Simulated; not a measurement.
# SmNi2Sn2, LDA: a self-consistent calculation at fixed positions

Program: an electronic-structure code (development build), plane waves with its own PAW datasets. The cell matches entry 1539398 of the Crystallography Open Database, at 1.049 times its volume per atom.

## Input

Lengths are in Å, energies in eV and positions fractional. Keys for the starting density, mixing and convergence are left out.

```yaml
crystal:
  lattice:
    - [-2.23095573, 2.23095573, 5.12647308]
    - [2.23095573, -2.23095573, 5.12647308]
    - [2.23095573, 2.23095573, -5.12647308]
  atoms:
    - { symbol: Sm, position: [0.0, 0.0, 0.0], spin: 5, spin_axis: [0.25582, 0.76746, -0.58784] }
    - { symbol: Ni, position: [0.75, 0.25, 0.5], spin: 2, spin_axis: [-0.39555, -0.13185, 0.90893] }
    - { symbol: Ni, position: [0.25, 0.75, 0.5], spin: 2, spin_axis: [0.25582, 0.76746, -0.58784] }
    - { symbol: Sn, position: [0.375, 0.375, 0.0] }
    - { symbol: Sn, position: [0.625, 0.625, 0.0] }
kpoints:
  mp_grid: { grid: [5, 5, 6], shift: [0.5, 0.5, 0.0] }
magnetization:
  noncollinear: true
  spin_orbit: false
scf:
  occupations: { method: gaussian, width: 0.0186 }
hamiltonian:
  pseudopotentials: { kind: paw }
  xc: lda
basis:
  ecutwfc: 420
```

## Result

- Free energy: -31355.9171 eV per cell, -6271.1834 eV per atom (its zero depends on the PAW datasets)
- Energy extrapolated to zero smearing: -31355.9158 eV per cell
- Valence electrons: 80
- k-points at the start of the run: 48
- Spin: spinor wavefunctions
- Total spin moment of the cell: about (1.5, 4.4, -3.4) μB

Electrons near each atom are the smooth valence density's integral over a sphere (radii in Å: Sm 1.40, Ni 1.38, Sn 1.40). The spheres may overlap, only waves up to 11 Å⁻¹ are summed, and the values aren't ionic charges. The spin moments are the program's own, under a smooth weight round each atom that overlaps its neighbours', so an atom can show some of a neighbour's spin and they needn't add up to the total.

| Atom | Electrons | Spin moment (x, y, z), μB |
|---|---|---|
| Sm 1 | 13.69 | 1.34, 4.07, -3.09 |
| Ni 2 | 17.60 | 0.00, -0.01, 0.01 |
| Ni 3 | 17.60 | 0.00, -0.01, 0.01 |
| Sn 4 | 12.56 | 0.00, 0.00, 0.00 |
| Sn 5 | 12.56 | 0.00, 0.00, 0.00 |

Long-wave Fourier components of the smooth valence density, as its integral over the cell times exp(-iG·r), in electrons:

| h k l | d, Å | Re | Im |
|---|---|---|---|
| 1 1 -1 | 5.127 | -20.0 | 0.00 |
| 0 1 0 | 4.091 | -3.30 | 0.00 |
| 0 1 -1 | 4.091 | -3.30 | 0.00 |
| 1 0 0 | 4.091 | -3.30 | 0.00 |
| 1 0 -1 | 4.091 | -3.30 | 0.00 |
| 0 0 1 | 3.155 | -1.80 | 0.00 |
| 1 -1 0 | 3.155 | -1.80 | 0.00 |
| 1 2 -2 | 2.713 | 18.4 | 0.00 |
| 1 2 -1 | 2.713 | 18.4 | 0.00 |
| 2 1 -2 | 2.713 | 18.4 | 0.00 |
| 2 1 -1 | 2.713 | 18.4 | 0.00 |
| 0 2 -1 | 2.687 | 33.5 | 0.00 |
| 1 1 0 | 2.687 | 33.5 | 0.00 |
| 1 1 -2 | 2.687 | 33.5 | 0.00 |

This state isn't known to be the ground state. An open f shell has many self-consistent states, and a run often ends in a higher one.
